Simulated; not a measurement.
# O6NdNbBa2, PBE: a self-consistent calculation at fixed positions

Program: an electronic-structure code (development build), plane waves with its own PAW datasets. The cell is strained, with displaced atoms. It was generated, and needn't be a real material.

## Input

Lengths are in Å, energies in eV and positions fractional. Keys for the starting density, mixing and convergence are left out.

```yaml
crystal:
  lattice:
    - [2.996316, 3.034432, 4.2639]
    - [2.975699, -3.030313, 4.275613]
    - [2.989723, 3.051045, -4.256961]
  atoms:
    - { symbol: O, position: [0.290381, 0.967129, 0.181201] }
    - { symbol: O, position: [0.204698, 0.552374, 0.800283] }
    - { symbol: O, position: [0.751435, 0.050207, 0.814621] }
    - { symbol: O, position: [0.702537, 0.501645, 0.203881] }
    - { symbol: Nd, position: [0.993384, 0.517525, 0.526887] }
    - { symbol: O, position: [0.275737, 0.511527, 0.232926] }
    - { symbol: O, position: [0.719749, 0.430143, 0.68509] }
    - { symbol: Nb, position: [0.519091, 0.483985, 0.969664] }
    - { symbol: Ba, position: [0.739457, 0.012798, 0.198236] }
    - { symbol: Ba, position: [0.211968, 0.03986, 0.746134] }
kpoints:
  mp_grid: { grid: [4, 4, 4], shift: [0.5, 0.0, 0.5] }
magnetization:
  spin_polarized: false
scf:
  occupations: { method: fermi_dirac }
  lower_state_search: "off"
hamiltonian:
  pseudopotentials: { kind: paw }
  xc: pbe
basis:
  ecutwfc: 420
```

## Result

- Free energy: -27198.5498 eV per cell, -2719.8550 eV per atom (its zero depends on the PAW datasets)
- Energy extrapolated to zero smearing: -27198.2229 eV per cell
- Valence electrons: 83
- k-points at the start of the run: 32
- Spin: not polarised

Electrons near each atom are the smooth valence density's integral over a sphere (radii in Å: O 0.95, Nd 1.40, Nb 1.40, Ba 1.40). The spheres may overlap, only waves up to 11 Å⁻¹ are summed, and the values aren't ionic charges.

| Atom | Electrons |
|---|---|
| O 1 | 5.67 |
| O 2 | 5.75 |
| O 3 | 5.82 |
| O 4 | 5.79 |
| Nd 5 | 11.83 |
| O 6 | 5.67 |
| O 7 | 5.78 |
| Nb 8 | 12.58 |
| Ba 9 | 7.45 |
| Ba 10 | 7.37 |

Long-wave Fourier components of the smooth valence density, as its integral over the cell times exp(-iG·r), in electrons:

| h k l | d, Å | Re | Im |
|---|---|---|---|
| 0 1 -1 | 4.950 | 0.33 | 1.46 |
| 1 0 0 | 4.932 | -1.72 | 1.78 |
| 1 1 0 | 4.896 | 7.45 | 1.42 |
| 0 0 1 | 4.878 | 7.62 | 3.27 |
| 1 0 1 | 4.268 | -17.7 | 5.48 |
| 1 1 -1 | 4.260 | 17.3 | 1.14 |
| 0 1 0 | 4.238 | -17.3 | -2.36 |
| 1 -1 1 | 3.032 | 11.4 | 0.44 |
| 2 1 0 | 3.015 | -13.2 | 8.27 |
| 0 1 -2 | 3.015 | -9.65 | 0.13 |
| 1 2 -1 | 3.013 | -12.3 | 2.18 |
| 1 0 -1 | 2.996 | -11.2 | -5.19 |
| 1 1 1 | 2.983 | 10.7 | 4.48 |
| 1 -1 2 | 2.584 | -7.72 | 0.28 |

This state isn't known to be the ground state.
